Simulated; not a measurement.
# Na2O8Si6, a composed functional: a self-consistent calculation at fixed positions

Program: an electronic-structure code (development build), plane waves with its own PAW datasets. The cell is a known structure type with other elements put in, then strained and with its atoms displaced. It was generated, and needn't be a real material.

## Input

Lengths are in Å, energies in eV and positions fractional. Keys for the starting density, mixing and convergence are left out.

```yaml
crystal:
  lattice:
    - [5.647332, 0.005527, 0.055054]
    - [0.005527, 5.805036, -0.018906]
    - [0.055054, -0.018906, 5.721846]
  atoms:
    - { symbol: Na, position: [0.989804, 0.997347, 0.991669] }
    - { symbol: Na, position: [0.499638, 0.532253, 0.494595] }
    - { symbol: O, position: [0.253817, 0.236559, 0.27596] }
    - { symbol: O, position: [0.269171, 0.748989, 0.751655] }
    - { symbol: O, position: [0.774094, 0.756759, 0.225478] }
    - { symbol: O, position: [0.742541, 0.247149, 0.752016] }
    - { symbol: O, position: [0.749396, 0.756154, 0.744626] }
    - { symbol: O, position: [0.743928, 0.240079, 0.232029] }
    - { symbol: O, position: [0.248128, 0.247482, 0.722752] }
    - { symbol: O, position: [0.257181, 0.748498, 0.237291] }
    - { symbol: Si, position: [0.240658, 0.965164, 0.493285] }
    - { symbol: Si, position: [0.494855, 0.777582, 0.018998] }
    - { symbol: Si, position: [0.750163, 0.99623, 0.492164] }
    - { symbol: Si, position: [0.504644, 0.233585, 0.025002] }
    - { symbol: Si, position: [0.017984, 0.478115, 0.770755] }
    - { symbol: Si, position: [0.957518, 0.520921, 0.214965] }
kpoints:
  mp_grid: { grid: [3, 3, 3], shift: [0.5, 0.5, 0.5] }
magnetization:
  spin_polarized: false
scf:
  occupations: { method: fermi_dirac, width: 0.011 }
  lower_state_search: "off"
hamiltonian:
  pseudopotentials: { kind: paw }
  xc: { exchange: r2scan, correlation: pbe }
basis:
  ecutwfc: 500
```

## Result

- Free energy: -11361.2499 eV per cell, -710.0781 eV per atom (its zero depends on the PAW datasets)
- Energy extrapolated to zero smearing: -11361.2476 eV per cell
- Valence electrons: 90
- k-points at the start of the run: 14
- Spin: not polarised

Electrons near each atom are the smooth valence density's integral over a sphere (radii in Å: Na 1.40, O 0.95, Si 1.40). The spheres may overlap, only waves up to 11 Å⁻¹ are summed, and the values aren't ionic charges.

| Atom | Electrons |
|---|---|
| Na 1 | 8.49 |
| Na 2 | 8.45 |
| O 3 | 5.64 |
| O 4 | 5.71 |
| O 5 | 5.85 |
| O 6 | 5.67 |
| O 7 | 5.65 |
| O 8 | 5.77 |
| O 9 | 5.68 |
| O 10 | 5.79 |
| Si 11 | 3.60 |
| Si 12 | 3.75 |
| Si 13 | 3.35 |
| Si 14 | 3.67 |
| Si 15 | 3.40 |
| Si 16 | 3.82 |

Long-wave Fourier components of the smooth valence density, as its integral over the cell times exp(-iG·r), in electrons:

| h k l | d, Å | Re | Im |
|---|---|---|---|
| 0 1 0 | 5.805 | 2.36 | 2.28 |
| 0 0 1 | 5.721 | 0.86 | -0.56 |
| 1 0 0 | 5.646 | -0.63 | 0.82 |
| 0 1 -1 | 4.088 | 10.6 | 0.56 |
| 0 1 1 | 4.061 | 11.2 | 0.12 |
| 1 0 1 | 4.058 | 12.2 | 3.21 |
| 1 1 0 | 4.052 | 11.0 | -0.24 |
| 1 -1 0 | 4.043 | 10.5 | 1.62 |
| 1 0 -1 | 3.980 | 11.6 | 2.92 |
| 1 -1 1 | 3.331 | -4.81 | -0.88 |
| 1 1 1 | 3.321 | 1.99 | 2.16 |
| 1 1 -1 | 3.292 | 0.03 | 1.99 |
| 1 -1 -1 | 3.274 | -0.75 | -1.42 |
| 0 2 0 | 2.902 | -20.1 | -2.77 |

This state isn't known to be the ground state.
